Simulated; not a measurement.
# Ir4Ga4, PBE: a self-consistent calculation at fixed positions

Program: an electronic-structure code (development build), plane waves with its own PAW datasets. The cell is a crystal's, with a point defect. It was generated, and needn't be a real material.

## Input

Lengths are in Å, energies in eV and positions fractional. Keys for the starting density, mixing and convergence are left out.

```yaml
crystal:
  lattice:
    - [3.114153, 3.085916, -3.10786]
    - [-3.146079, 3.046303, 3.03632]
    - [3.124893, -0.051733, 3.066868]
  atoms:
    - { symbol: Ir, position: [0.23937, 0.198071, 0.473007] }
    - { symbol: Ir, position: [0.782141, 0.767611, 0.521498] }
    - { symbol: Ga, position: [0.485024, 0.012875, 0.987298] }
    - { symbol: Ir, position: [0.989683, 0.502736, 0.98204] }
    - { symbol: Ga, position: [0.97673, 0.975094, 0.052871] }
    - { symbol: Ga, position: [0.506836, 0.469443, 0.987624] }
    - { symbol: Ir, position: [0.712918, 0.24415, 0.486418] }
    - { symbol: Ga, position: [0.261076, 0.751032, 0.510209] }
kpoints:
  mp_grid: { grid: [4, 4, 4], shift: [0.5, 0.5, 0.0] }
magnetization:
  spin_polarized: false
scf:
  occupations: { method: fermi_dirac }
  lower_state_search: "off"
hamiltonian:
  pseudopotentials: { kind: paw }
  xc: pbe
basis:
  ecutwfc: 420
```

## Result

- Free energy: -62872.5668 eV per cell, -7859.0709 eV per atom (its zero depends on the PAW datasets)
- Energy extrapolated to zero smearing: -62872.4825 eV per cell
- Valence electrons: 120
- k-points at the start of the run: 32
- Spin: not polarised

Electrons near each atom are the smooth valence density's integral over a sphere (radii in Å: Ir 1.40, Ga 1.40). The spheres may overlap, only waves up to 11 Å⁻¹ are summed, and the values aren't ionic charges.

| Atom | Electrons |
|---|---|
| Ir 1 | 16.15 |
| Ir 2 | 16.10 |
| Ga 3 | 12.35 |
| Ir 4 | 16.00 |
| Ga 5 | 12.61 |
| Ga 6 | 12.27 |
| Ir 7 | 16.17 |
| Ga 8 | 12.37 |

Long-wave Fourier components of the smooth valence density, as its integral over the cell times exp(-iG·r), in electrons:

| h k l | d, Å | Re | Im |
|---|---|---|---|
| 1 0 0 | 5.047 | 2.45 | 4.13 |
| 0 1 0 | 5.003 | 3.90 | -3.12 |
| 1 -1 0 | 4.385 | -0.31 | -12.0 |
| 0 0 1 | 4.377 | -5.14 | -1.22 |
| 0 1 -1 | 3.345 | -2.88 | 4.60 |
| 1 0 -1 | 3.321 | 2.46 | 3.63 |
| 1 0 1 | 3.292 | -0.30 | -2.36 |
| 0 1 1 | 3.246 | -10.8 | -4.98 |
| 1 -1 1 | 3.127 | -2.55 | -3.98 |
| 1 -1 -1 | 3.069 | -1.98 | 4.51 |
| 1 1 0 | 3.065 | -1.65 | 4.81 |
| 2 -1 0 | 2.648 | 5.38 | 4.66 |
| 1 -2 0 | 2.629 | 7.92 | -0.76 |
| 1 1 -1 | 2.539 | -1.73 | 5.49 |

This state isn't known to be the ground state.
